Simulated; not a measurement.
# Sr2Hg2F8, a composed functional: a self-consistent calculation at fixed positions

Program: an electronic-structure code (development build), plane waves with its own PAW datasets. The cell is a known structure type with other elements put in, then strained and with its atoms displaced. It was generated, and needn't be a real material.

## Input

Lengths are in Å, energies in eV and positions fractional. Keys for the starting density, mixing and convergence are left out.

```yaml
crystal:
  lattice:
    - [3.988542, -0.038159, 0.075641]
    - [2.064483, -7.298705, 0.068479]
    - [-0.108322, 0.023862, -5.638232]
  atoms:
    - { symbol: Sr, position: [0.34672, 0.311303, 0.947407] }
    - { symbol: Sr, position: [0.652103, 0.687764, 0.453147] }
    - { symbol: Hg, position: [0.903544, 0.172534, 0.39933] }
    - { symbol: Hg, position: [0.06339, 0.829102, 0.904032] }
    - { symbol: F, position: [0.839927, 0.325425, 0.671517] }
    - { symbol: F, position: [0.175074, 0.677866, 0.189148] }
    - { symbol: F, position: [0.036562, 0.942608, 0.576563] }
    - { symbol: F, position: [0.955429, 0.07263, 0.064565] }
    - { symbol: F, position: [0.800712, 0.40675, 0.217186] }
    - { symbol: F, position: [0.200469, 0.604235, 0.707425] }
    - { symbol: F, position: [0.41729, 0.166152, 0.396121] }
    - { symbol: F, position: [0.592267, 0.836101, 0.884932] }
kpoints:
  mp_grid: { grid: [5, 3, 3], shift: [0.0, 0.0, 0.0] }
magnetization:
  spin_polarized: false
scf:
  occupations: { method: cold, width: 0.0247 }
  lower_state_search: "off"
hamiltonian:
  pseudopotentials: { kind: paw }
  xc: { exchange: rpbe, correlation: lda }
basis:
  ecutwfc: 420
```

## Result

- Free energy: -41588.3832 eV per cell, -3465.6986 eV per atom (its zero depends on the PAW datasets)
- Energy extrapolated to zero smearing: -41588.3832 eV per cell
- Valence electrons: 116
- k-points at the start of the run: 23
- Spin: not polarised

Electrons near each atom are the smooth valence density's integral over a sphere (radii in Å: Sr 1.40, Hg 1.40, F 0.96). The spheres may overlap, only waves up to 11 Å⁻¹ are summed, and the values aren't ionic charges.

| Atom | Electrons |
|---|---|
| Sr 1 | 7.98 |
| Sr 2 | 8.02 |
| Hg 3 | 19.70 |
| Hg 4 | 19.65 |
| F 5 | 6.87 |
| F 6 | 6.84 |
| F 7 | 6.89 |
| F 8 | 6.88 |
| F 9 | 6.83 |
| F 10 | 6.84 |
| F 11 | 6.88 |
| F 12 | 6.91 |

Long-wave Fourier components of the smooth valence density, as its integral over the cell times exp(-iG·r), in electrons:

| h k l | d, Å | Re | Im |
|---|---|---|---|
| 0 1 0 | 7.278 | 13.1 | -0.29 |
| 0 0 1 | 5.635 | -0.97 | 0.23 |
| 0 1 -1 | 4.473 | 19.2 | 17.2 |
| 0 1 1 | 4.439 | -17.6 | 19.0 |
| 1 1 0 | 3.863 | 30.2 | 1.96 |
| 1 0 0 | 3.826 | 30.2 | 2.94 |
| 0 2 0 | 3.639 | -24.9 | -0.72 |
| 1 1 -1 | 3.246 | 9.29 | 17.1 |
| 1 0 -1 | 3.217 | -7.70 | -13.4 |
| 1 1 1 | 3.130 | -11.0 | 13.6 |
| 1 0 1 | 3.116 | 9.86 | -11.3 |
| 1 2 0 | 3.109 | -3.81 | 0.66 |
| 0 2 -1 | 3.068 | 22.1 | 22.4 |
| 1 -1 0 | 3.052 | -2.23 | 0.74 |

This state isn't known to be the ground state.
